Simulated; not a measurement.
# NaRhRb2F6, PBE: a self-consistent calculation at fixed positions

Program: an electronic-structure code (development build), plane waves with its own PAW datasets. The cell is strained, with displaced atoms. It was generated, and needn't be a real material.

## Input

Lengths are in Å, energies in eV and positions fractional. Keys for the starting density, mixing and convergence are left out.

```yaml
crystal:
  lattice:
    - [-0.004213, 4.315705, 4.273035]
    - [4.300337, 0.013919, 4.254903]
    - [4.332601, 4.329837, -0.018345]
  atoms:
    - { symbol: Na, position: [0.50149, 0.502677, 0.500191] }
    - { symbol: Rh, position: [0.001955, 0.00076, 0.000333] }
    - { symbol: Rb, position: [0.251152, 0.245825, 0.254172] }
    - { symbol: Rb, position: [0.754583, 0.744262, 0.751672] }
    - { symbol: F, position: [0.763559, 0.241686, 0.239329] }
    - { symbol: F, position: [0.23234, 0.76591, 0.232637] }
    - { symbol: F, position: [0.235588, 0.768462, 0.762539] }
    - { symbol: F, position: [0.767949, 0.230042, 0.763183] }
    - { symbol: F, position: [0.24082, 0.226138, 0.775556] }
    - { symbol: F, position: [0.769247, 0.760271, 0.239284] }
kpoints:
  mp_grid: { grid: [4, 4, 4], shift: [0.5, 0.0, 0.5] }
magnetization:
  spin_polarized: false
scf:
  occupations: { method: fermi_dirac }
  lower_state_search: "off"
hamiltonian:
  pseudopotentials: { kind: paw }
  xc: pbe
basis:
  ecutwfc: 420
```

## Result

- Free energy: -19281.3252 eV per cell, -1928.1325 eV per atom (its zero depends on the PAW datasets)
- Energy extrapolated to zero smearing: -19281.3250 eV per cell
- Valence electrons: 86
- k-points at the start of the run: 32
- Spin: not polarised

Electrons near each atom are the smooth valence density's integral over a sphere (radii in Å: Na 1.40, Rh 1.40, Rb 1.40, F 0.96). The spheres may overlap, only waves up to 11 Å⁻¹ are summed, and the values aren't ionic charges.

| Atom | Electrons |
|---|---|
| Na 1 | 8.41 |
| Rh 2 | 16.43 |
| Rb 3 | 7.46 |
| Rb 4 | 7.46 |
| F 5 | 6.68 |
| F 6 | 6.70 |
| F 7 | 6.69 |
| F 8 | 6.69 |
| F 9 | 6.70 |
| F 10 | 6.69 |

Long-wave Fourier components of the smooth valence density, as its integral over the cell times exp(-iG·r), in electrons:

| h k l | d, Å | Re | Im |
|---|---|---|---|
| 0 0 1 | 4.993 | 9.71 | -0.09 |
| 1 0 0 | 4.971 | 10.0 | -0.11 |
| 1 1 1 | 4.964 | 9.35 | -0.08 |
| 0 1 0 | 4.943 | 9.98 | 0.09 |
| 0 1 1 | 4.318 | 21.5 | 0.37 |
| 1 0 1 | 4.316 | 21.6 | -1.01 |
| 1 1 0 | 4.273 | 21.6 | -0.93 |
| 1 1 2 | 3.063 | 15.1 | -1.50 |
| 1 0 -1 | 3.050 | 15.1 | -0.58 |
| 1 -1 0 | 3.043 | 15.1 | -1.50 |
| 0 1 -1 | 3.037 | 15.2 | -0.97 |
| 2 1 1 | 3.037 | 15.1 | -0.66 |
| 1 2 1 | 3.025 | 15.0 | 0.74 |
| 0 1 2 | 2.612 | 2.91 | 0.10 |

This state isn't known to be the ground state.
